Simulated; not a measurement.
# ReF6Rb2, a composed functional: a self-consistent calculation at fixed positions

Program: an electronic-structure code (development build), plane waves with its own PAW datasets. The cell is strained, with displaced atoms. It was generated, and needn't be a real material.

## Input

Lengths are in Å, energies in eV and positions fractional. Keys for the starting density, mixing and convergence are left out.

```yaml
crystal:
  lattice:
    - [3.014694, 5.285703, -0.137626]
    - [-2.951202, 5.249046, -0.068383]
    - [-0.054512, -0.093636, 4.71101]
  atoms:
    - { symbol: Re, position: [0.009389, 0.994807, 0.005033] }
    - { symbol: F, position: [0.310082, 0.86601, 0.20748] }
    - { symbol: F, position: [0.837521, 0.308258, 0.190006] }
    - { symbol: F, position: [0.832546, 0.849674, 0.216206] }
    - { symbol: F, position: [0.17256, 0.153305, 0.745739] }
    - { symbol: F, position: [0.173724, 0.652187, 0.774697] }
    - { symbol: F, position: [0.720932, 0.1689, 0.779926] }
    - { symbol: Rb, position: [0.327826, 0.332045, 0.302558] }
    - { symbol: Rb, position: [0.634277, 0.658723, 0.707878] }
kpoints:
  mp_grid: { grid: [4, 4, 4], shift: [0.0, 0.5, 0.0] }
magnetization:
  spin_polarized: false
scf:
  occupations: { method: fermi_dirac }
  lower_state_search: "off"
hamiltonian:
  pseudopotentials: { kind: paw }
  xc: { exchange: r2scan, correlation: pbesol }
basis:
  ecutwfc: 500
```

## Result

- Free energy: -22335.7097 eV per cell, -2481.7455 eV per atom (its zero depends on the PAW datasets)
- Energy extrapolated to zero smearing: -22335.5770 eV per cell
- Valence electrons: 75
- k-points at the start of the run: 32
- Spin: not polarised

Electrons near each atom are the smooth valence density's integral over a sphere (radii in Å: Re 1.40, F 0.96, Rb 1.40). The spheres may overlap, only waves up to 11 Å⁻¹ are summed, and the values aren't ionic charges.

| Atom | Electrons |
|---|---|
| Re 1 | 14.58 |
| F 2 | 6.84 |
| F 3 | 6.84 |
| F 4 | 6.75 |
| F 5 | 6.74 |
| F 6 | 6.75 |
| F 7 | 6.85 |
| Rb 8 | 7.47 |
| Rb 9 | 7.48 |

Long-wave Fourier components of the smooth valence density, as its integral over the cell times exp(-iG·r), in electrons:

| h k l | d, Å | Re | Im |
|---|---|---|---|
| 1 1 0 | 5.264 | 15.6 | -1.98 |
| 1 0 0 | 5.215 | 13.4 | -1.64 |
| 0 1 0 | 5.164 | 13.8 | -1.49 |
| 0 0 1 | 4.707 | 14.9 | 0.52 |
| 1 1 -1 | 3.579 | 12.4 | -2.58 |
| 1 0 -1 | 3.565 | 10.8 | 2.33 |
| 0 1 1 | 3.480 | 12.3 | -2.29 |
| 0 1 -1 | 3.478 | 10.7 | 3.62 |
| 1 1 1 | 3.442 | 13.9 | 1.21 |
| 1 0 1 | 3.428 | 13.6 | 1.31 |
| 2 1 0 | 3.040 | 6.47 | 5.63 |
| 1 2 0 | 3.010 | 5.02 | -3.87 |
| 1 -1 0 | 2.982 | 6.06 | 1.55 |
| 2 2 0 | 2.632 | -10.1 | -1.23 |

This state isn't known to be the ground state.
